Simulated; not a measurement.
# Dy3Be3SiGa2, revPBE +U: a self-consistent calculation at fixed positions

Program: an electronic-structure code (development build), plane waves with its own PAW datasets. The cell is a known structure type with other elements put in, then strained and with its atoms displaced. It was generated, and needn't be a real material.

## Input

Lengths are in Å, energies in eV and positions fractional. Keys for the starting density, mixing and convergence are left out.

```yaml
crystal:
  lattice:
    - [6.628195, 0.046152, 0.078013]
    - [-3.274129, 5.925671, -0.264599]
    - [0.0477, -0.159277, 4.488069]
  atoms:
    - { symbol: Dy, position: [0.525839, 0.957088, 0.506129] }
    - { symbol: Dy, position: [0.413833, 0.388306, 0.551265] }
    - { symbol: Dy, position: [0.967422, 0.571233, 0.496606] }
    - { symbol: Be, position: [0.270045, 0.018607, 0.996936] }
    - { symbol: Be, position: [0.734545, 0.760353, 0.02893] }
    - { symbol: Be, position: [0.933338, 0.179009, 0.015238] }
    - { symbol: Si, position: [0.980371, 0.028884, 0.557191] }
    - { symbol: Ga, position: [0.423216, 0.734921, 0.965902] }
    - { symbol: Ga, position: [0.662083, 0.306024, 0.029231] }
kpoints:
  mp_grid: { grid: [3, 3, 4], shift: [0.5, 0.5, 0.5] }
magnetization:
  spin_polarized: false
scf:
  occupations: { method: fermi_dirac }
hamiltonian:
  pseudopotentials: { kind: paw }
  xc: revpbe
  hubbard:
    projectors: all-electron-ortho-atomic
    sites: [{ species: Dy, l: f, u_eff: 4.48 }]
basis:
  ecutwfc: 420
```

## Result

- Free energy: -40315.5162 eV per cell, -4479.5018 eV per atom (its zero depends on the PAW datasets)
- Energy extrapolated to zero smearing: -40315.4127 eV per cell
- Valence electrons: 96
- k-points at the start of the run: 18
- Spin: not polarised

Electrons near each atom are the smooth valence density's integral over a sphere (radii in Å: Dy 1.40, Be 1.31, Si 1.40, Ga 1.40). The spheres may overlap, only waves up to 11 Å⁻¹ are summed, and the values aren't ionic charges.

| Atom | Electrons |
|---|---|
| Dy 1 | 18.17 |
| Dy 2 | 18.01 |
| Dy 3 | 17.93 |
| Be 4 | 1.58 |
| Be 5 | 1.81 |
| Be 6 | 1.64 |
| Si 7 | 3.21 |
| Ga 8 | 12.37 |
| Ga 9 | 12.21 |

Eigenvalues of the Hubbard occupation matrices (for one spin):

- Dy 1 4f: 0.01 0.01 0.91 0.98 0.98 0.99 0.99
- Dy 2 4f: 0.00 0.00 0.93 0.98 0.99 0.99 0.99
- Dy 3 4f: 0.00 0.00 0.93 0.99 0.99 0.99 0.99

Long-wave Fourier components of the smooth valence density, as its integral over the cell times exp(-iG·r), in electrons:

| h k l | d, Å | Re | Im |
|---|---|---|---|
| 0 1 0 | 5.936 | -12.2 | 1.01 |
| 1 0 0 | 5.823 | -27.6 | 2.91 |
| 1 -1 0 | 5.750 | -19.7 | -3.27 |
| 0 0 1 | 4.478 | -24.1 | 6.17 |
| 0 1 -1 | 3.708 | 5.58 | 1.21 |
| 1 -1 1 | 3.632 | -2.73 | 10.8 |
| 1 0 -1 | 3.577 | -8.13 | 10.9 |
| 1 0 1 | 3.523 | 1.87 | 0.65 |
| 0 1 1 | 3.455 | 3.88 | -2.07 |
| 1 -1 -1 | 3.441 | 3.52 | 0.90 |
| 1 1 0 | 3.420 | -6.77 | 7.34 |
| 1 -2 0 | 3.376 | 6.26 | 30.9 |
| 2 -1 0 | 3.313 | 6.67 | -28.3 |
| 0 2 0 | 2.968 | 5.46 | 12.4 |

A later search on this cell and these settings reached a lower state, so the state above isn't the ground state.
